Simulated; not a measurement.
# O6RuBa2Y, PBE: a self-consistent calculation at fixed positions

Program: an electronic-structure code (development build), plane waves with its own PAW datasets. The cell is a known structure type with other elements put in, at an estimated volume. It was generated, and needn't be a real material.

## Input

Lengths are in Å, energies in eV and positions fractional. Keys for the starting density, mixing and convergence are left out.

```yaml
crystal:
  lattice:
    - [0.0, 4.152791, 4.152791]
    - [4.152791, 0.0, 4.152791]
    - [4.152791, 4.152791, 0.0]
  atoms:
    - { symbol: O, position: [0.7656, 0.2344, 0.2344] }
    - { symbol: O, position: [0.2344, 0.7656, 0.2344] }
    - { symbol: O, position: [0.2344, 0.7656, 0.7656] }
    - { symbol: O, position: [0.7656, 0.2344, 0.7656] }
    - { symbol: O, position: [0.2344, 0.2344, 0.7656] }
    - { symbol: O, position: [0.7656, 0.7656, 0.2344] }
    - { symbol: Ru, position: [0.0, 0.0, 0.0] }
    - { symbol: Ba, position: [0.25, 0.25, 0.25] }
    - { symbol: Ba, position: [0.75, 0.75, 0.75] }
    - { symbol: "Y", position: [0.5, 0.5, 0.5] }
kpoints:
  mp_grid: { grid: [4, 4, 4], shift: [0.0, 0.0, 0.0] }
magnetization:
  spin_polarized: false
scf:
  occupations: { method: fermi_dirac, width: 0.0231 }
  lower_state_search: "off"
hamiltonian:
  pseudopotentials: { kind: paw }
  xc: pbe
basis:
  ecutwfc: 420
```

## Result

- Free energy: -25040.3849 eV per cell, -2504.0385 eV per atom (its zero depends on the PAW datasets)
- Energy extrapolated to zero smearing: -25040.3790 eV per cell
- Valence electrons: 83
- k-points at the start of the run: 8
- Spin: not polarised

Electrons near each atom are the smooth valence density's integral over a sphere (radii in Å: O 0.95, Ru 1.40, Ba 1.40, Y 1.40). The spheres may overlap, only waves up to 11 Å⁻¹ are summed, and the values aren't ionic charges.

| Atom | Electrons |
|---|---|
| O 1 | 5.69 |
| O 2 | 5.69 |
| O 3 | 5.69 |
| O 4 | 5.69 |
| O 5 | 5.69 |
| O 6 | 5.69 |
| Ru 7 | 16.00 |
| Ba 8 | 7.38 |
| Ba 9 | 7.38 |
| Y 10 | 9.29 |

Long-wave Fourier components of the smooth valence density, as its integral over the cell times exp(-iG·r), in electrons:

| h k l | d, Å | Re | Im |
|---|---|---|---|
| 0 0 1 | 4.795 | 7.99 | 0.00 |
| 0 1 0 | 4.795 | 7.99 | 0.00 |
| 1 0 0 | 4.795 | 7.99 | 0.00 |
| 1 1 1 | 4.795 | 7.99 | 0.00 |
| 0 1 1 | 4.153 | 18.7 | 0.00 |
| 1 0 1 | 4.153 | 18.7 | 0.00 |
| 1 1 0 | 4.153 | 18.7 | 0.00 |
| 0 1 -1 | 2.937 | 12.4 | 0.00 |
| 1 0 -1 | 2.937 | 12.4 | 0.00 |
| 1 1 2 | 2.937 | 12.4 | 0.00 |
| 1 2 1 | 2.937 | 12.4 | 0.00 |
| 1 -1 0 | 2.937 | 12.4 | 0.00 |
| 2 1 1 | 2.937 | 12.4 | 0.00 |
| 0 1 2 | 2.504 | 2.88 | 0.00 |

This state isn't known to be the ground state.
